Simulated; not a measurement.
# Cs, PBE: a self-consistent calculation at fixed positions

Program: an electronic-structure code (development build), plane waves with its own PAW datasets. The cell is a known structure type with other elements put in, then strained and with its atoms displaced. It was generated, and needn't be a real material.

## Input

Lengths are in Å, energies in eV and positions fractional. Keys for the starting density, mixing and convergence are left out.

```yaml
crystal:
  lattice:
    - [-2.936335, 2.898662, 2.95354]
    - [2.89924, -2.839817, 2.8576]
    - [2.955986, 2.859467, -2.894695]
  atoms:
    - { symbol: Cs, position: [0.924786, 0.961952, 0.850913] }
kpoints:
  mp_grid: { grid: [4, 5, 5], shift: [0.0, 0.5, 0.5] }
magnetization:
  spin_polarized: false
scf:
  occupations: { method: fermi_dirac }
  lower_state_search: "off"
hamiltonian:
  pseudopotentials: { kind: paw }
  xc: pbe
basis:
  ecutwfc: 420
```

## Result

- Free energy: -5670.7471 eV per cell, -5670.7471 eV per atom (its zero depends on the PAW datasets)
- Energy extrapolated to zero smearing: -5670.7198 eV per cell
- Valence electrons: 9
- k-points at the start of the run: 51
- Spin: not polarised

Electrons near each atom are the smooth valence density's integral over a sphere (radii in Å: Cs 1.40). The spheres may overlap, only waves up to 11 Å⁻¹ are summed, and the values aren't ionic charges.

| Atom | Electrons |
|---|---|
| Cs 1 | 6.66 |

Long-wave Fourier components of the smooth valence density, as its integral over the cell times exp(-iG·r), in electrons:

| h k l | d, Å | Re | Im |
|---|---|---|---|
| 1 0 -1 | 4.151 | 4.29 | -2.15 |
| 1 0 0 | 4.132 | 4.25 | 2.18 |
| 0 0 1 | 4.119 | 2.82 | 3.84 |
| 0 1 0 | 4.098 | 4.60 | 1.12 |
| 1 -1 0 | 4.091 | 4.60 | 1.09 |
| 0 1 -1 | 4.048 | 3.58 | -3.00 |
| 1 -1 -1 | 2.927 | 2.18 | -1.85 |
| 1 1 -1 | 2.905 | 2.74 | -0.63 |
| 1 -1 1 | 2.879 | 1.08 | 2.54 |
| 2 0 -1 | 2.395 | 1.63 | 0.01 |
| 2 -1 -1 | 2.393 | 1.58 | -0.37 |
| 1 0 -2 | 2.388 | 0.27 | -1.59 |
| 0 1 1 | 2.384 | 0.62 | 1.48 |
| 1 1 0 | 2.380 | 1.20 | 1.04 |

This state isn't known to be the ground state.
